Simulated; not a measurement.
# S2O8Na4, PBEsol: a self-consistent calculation at fixed positions

Program: an electronic-structure code (development build), plane waves with its own PAW datasets. The cell is a known structure type with other elements put in, at an estimated volume. It was generated, and needn't be a real material.

## Input

Lengths are in Å, energies in eV and positions fractional. Keys for the starting density, mixing and convergence are left out.

```yaml
crystal:
  lattice:
    - [-3.0142, 0.0, 5.022678]
    - [3.0142, 0.0, 5.022678]
    - [3.0142, 6.222131, 0.0]
  atoms:
    - { symbol: S, position: [0.125, 0.125, 0.25] }
    - { symbol: S, position: [0.875, 0.875, 0.75] }
    - { symbol: O, position: [0.3036, 0.1386, 0.1018] }
    - { symbol: O, position: [0.1386, 0.3036, 0.3982] }
    - { symbol: O, position: [0.2596, 0.7982, 0.3982] }
    - { symbol: O, position: [0.7982, 0.2596, 0.1018] }
    - { symbol: O, position: [0.6964, 0.8614, 0.8982] }
    - { symbol: O, position: [0.8614, 0.6964, 0.6018] }
    - { symbol: O, position: [0.7404, 0.2018, 0.6018] }
    - { symbol: O, position: [0.2018, 0.7404, 0.8982] }
    - { symbol: Na, position: [0.441, 0.441, 0.25] }
    - { symbol: Na, position: [0.809, 0.809, 0.25] }
    - { symbol: Na, position: [0.559, 0.559, 0.75] }
    - { symbol: Na, position: [0.191, 0.191, 0.75] }
kpoints:
  mp_grid: { grid: [4, 4, 3], shift: [0.0, 0.0, 0.0] }
magnetization:
  spin_polarized: false
scf:
  occupations: { method: fermi_dirac }
  lower_state_search: "off"
hamiltonian:
  pseudopotentials: { kind: paw }
  xc: pbesol
basis:
  ecutwfc: 420
```

## Result

- Free energy: -12162.7837 eV per cell, -868.7703 eV per atom (its zero depends on the PAW datasets)
- Energy extrapolated to zero smearing: -12162.7837 eV per cell
- Valence electrons: 96
- k-points at the start of the run: 17
- Spin: not polarised

Electrons near each atom are the smooth valence density's integral over a sphere (radii in Å: S 1.32, O 0.95, Na 1.40). The spheres may overlap, only waves up to 11 Å⁻¹ are summed, and the values aren't ionic charges.

| Atom | Electrons |
|---|---|
| S 1 | 7.57 |
| S 2 | 7.57 |
| O 3 | 5.70 |
| O 4 | 5.70 |
| O 5 | 5.70 |
| O 6 | 5.70 |
| O 7 | 5.70 |
| O 8 | 5.70 |
| O 9 | 5.70 |
| O 10 | 5.70 |
| Na 11 | 8.37 |
| Na 12 | 8.37 |
| Na 13 | 8.37 |
| Na 14 | 8.37 |

Long-wave Fourier components of the smooth valence density, as its integral over the cell times exp(-iG·r), in electrons:

| h k l | d, Å | Re | Im |
|---|---|---|---|
| 0 1 0 | 4.774 | 2.75 | 0.00 |
| 0 1 1 | 4.774 | -2.75 | 0.00 |
| 1 0 0 | 4.774 | 2.75 | 0.00 |
| 1 0 -1 | 4.774 | 2.75 | 0.00 |
| 1 1 -1 | 3.908 | -4.73 | 0.00 |
| 1 1 1 | 3.908 | 4.73 | 0.00 |
| 0 1 -1 | 3.235 | 10.1 | 0.00 |
| 0 1 2 | 3.235 | -10.1 | 0.00 |
| 1 0 1 | 3.235 | -10.1 | 0.00 |
| 1 0 -2 | 3.235 | -10.1 | 0.00 |
| 0 0 2 | 3.111 | -21.2 | 0.00 |
| 1 2 0 | 2.849 | -26.2 | 0.00 |
| 1 2 1 | 2.849 | -26.2 | 0.00 |
| 2 1 -1 | 2.849 | 26.2 | 0.00 |

This state isn't known to be the ground state.
